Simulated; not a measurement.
# Co2O4, r2SCAN: a self-consistent calculation at fixed positions

Program: an electronic-structure code (development build), plane waves with its own PAW datasets. The cell is a known structure type with other elements put in, at an estimated volume. It was generated, and needn't be a real material.

## Input

Lengths are in Å, energies in eV and positions fractional. Keys for the starting density, mixing and convergence are left out.

```yaml
crystal:
  lattice:
    - [4.45725708, 0.0, 0.0]
    - [0.0, 4.45725708, 0.0]
    - [0.0, 0.0, 2.92998542]
  atoms:
    - { symbol: Co, position: [0.0, 0.0, 0.0], spin: 5.0 }
    - { symbol: Co, position: [0.5, 0.5, 0.5], spin: 5.0 }
    - { symbol: O, position: [0.304, 0.304, 0.0] }
    - { symbol: O, position: [0.696, 0.696, 0.0] }
    - { symbol: O, position: [0.804, 0.196, 0.5] }
    - { symbol: O, position: [0.196, 0.804, 0.5] }
kpoints:
  mp_grid: { grid: [4, 4, 6], shift: [0.5, 0.5, 0.5] }
magnetization:
  spin_polarized: true
scf:
  occupations: { method: gaussian, width: 0.0254 }
  lower_state_search: "off"
hamiltonian:
  pseudopotentials: { kind: paw }
  xc: r2scan
basis:
  ecutwfc: 500
```

## Result

- Free energy: -12533.0719 eV per cell, -2088.8453 eV per atom (its zero depends on the PAW datasets)
- Energy extrapolated to zero smearing: -12533.0719 eV per cell
- Valence electrons: 58
- k-points at the start of the run: 9
- Spin: collinear
- Total spin moment of the cell: about 2.3 μB

Electrons near each atom are the smooth valence density's integral over a sphere (radii in Å: Co 1.39, O 0.95). The spheres may overlap, only waves up to 11 Å⁻¹ are summed, and the values aren't ionic charges. The spin moments are the program's own, from other spheres that don't overlap.

| Atom | Electrons | Spin moment, μB |
|---|---|---|
| Co 1 | 17.56 | 0.71 |
| Co 2 | 17.56 | 0.71 |
| O 3 | 5.61 | 0.20 |
| O 4 | 5.61 | 0.20 |
| O 5 | 5.61 | 0.20 |
| O 6 | 5.61 | 0.20 |

Long-wave Fourier components of the smooth valence density, as the integral over the cell of the density times exp(-iG·r), in electrons:

| h k l | d, Å | Re | Im |
|---|---|---|---|
| 1 1 0 | 3.152 | 27.2 | 0.00 |
| 1 -1 0 | 3.152 | 27.2 | 0.00 |
| 0 1 1 | 2.448 | 17.0 | 0.00 |
| 0 1 -1 | 2.448 | 17.0 | 0.00 |
| 1 0 1 | 2.448 | 17.0 | 0.00 |
| 1 0 -1 | 2.448 | 17.0 | 0.00 |
| 0 2 0 | 2.229 | 10.2 | 0.00 |
| 2 0 0 | 2.229 | 10.2 | 0.00 |
| 1 1 1 | 2.146 | -11.6 | 0.00 |
| 1 1 -1 | 2.146 | -11.6 | 0.00 |
| 1 -1 1 | 2.146 | 11.6 | 0.00 |
| 1 -1 -1 | 2.146 | 11.6 | 0.00 |
| 1 2 0 | 1.993 | 7.07 | 0.00 |
| 1 -2 0 | 1.993 | -7.07 | 0.00 |

This state isn't known to be the ground state.
